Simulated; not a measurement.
# FeSi2La, PBEsol +U: a self-consistent calculation at fixed positions

Program: an electronic-structure code (development build), plane waves with its own PAW datasets. The cell is a crystal's, with a point defect. It was generated, and needn't be a real material.

## Input

Lengths are in Å, energies in eV and positions fractional. Keys for the starting density, mixing and convergence are left out.

```yaml
crystal:
  lattice:
    - [0.002559, 4.203821, -0.009457]
    - [4.068978, 0.002559, -0.037391]
    - [2.079022, 2.11413, -5.01091]
  atoms:
    - { symbol: Fe, position: [0.235037, 0.769552, 0.477394] }
    - { symbol: Si, position: [0.383497, 0.339627, 0.241322] }
    - { symbol: Si, position: [0.608508, 0.616949, 0.783669] }
    - { symbol: La, position: [0.971816, 0.993149, 0.00708] }
kpoints:
  mp_grid: { grid: [5, 5, 4], shift: [0.0, 0.0, 0.5] }
magnetization:
  spin_polarized: false
scf:
  occupations: { method: cold, width: 0.2643 }
  lower_state_search: "off"
hamiltonian:
  pseudopotentials: { kind: paw }
  xc: pbesol
  hubbard:
    projectors: all-electron-ortho-atomic
    sites: [{ species: Fe, l: d, u_eff: 1.01 }]
basis:
  ecutwfc: 420
```

## Result

- Free energy: -11852.0193 eV per cell, -2963.0048 eV per atom (its zero depends on the PAW datasets)
- Energy extrapolated to zero smearing: -11852.0184 eV per cell
- Valence electrons: 35
- k-points at the start of the run: 50
- Spin: not polarised

Electrons near each atom are the smooth valence density's integral over a sphere (radii in Å: Fe 1.40, Si 1.40, La 1.40). The spheres may overlap, only waves up to 11 Å⁻¹ are summed, and the values aren't ionic charges.

| Atom | Electrons |
|---|---|
| Fe 1 | 15.73 |
| Si 2 | 3.59 |
| Si 3 | 3.33 |
| La 4 | 8.26 |

Eigenvalues of the Hubbard occupation matrices (for one spin):

- Fe 1 3d: 0.63 0.69 0.71 0.72 0.76

Long-wave Fourier components of the smooth valence density, as the integral over the cell of the density times exp(-iG·r), in electrons:

| h k l | d, Å | Re | Im |
|---|---|---|---|
| 0 0 1 | 4.987 | -5.93 | -2.39 |
| 1 0 1 | 3.880 | -0.18 | 13.5 |
| 1 0 0 | 3.868 | 3.98 | -11.9 |
| 0 1 1 | 3.791 | 2.77 | -13.0 |
| 0 1 0 | 3.744 | 4.90 | 12.6 |
| 1 1 1 | 2.925 | -5.61 | -0.42 |
| 1 -1 0 | 2.922 | -5.41 | -2.22 |
| 1 0 2 | 2.613 | 7.64 | -9.42 |
| 1 0 -1 | 2.602 | 4.13 | 11.0 |
| 0 1 2 | 2.597 | 1.79 | 10.0 |
| 0 1 -1 | 2.552 | 0.86 | -9.33 |
| 1 1 2 | 2.541 | 13.2 | 2.91 |
| 1 -1 -1 | 2.532 | 13.4 | 1.30 |
| 1 -1 1 | 2.510 | 12.3 | 3.84 |

This state isn't known to be the ground state. Spin polarisation was switched off, and a magnetic state may lie much lower.
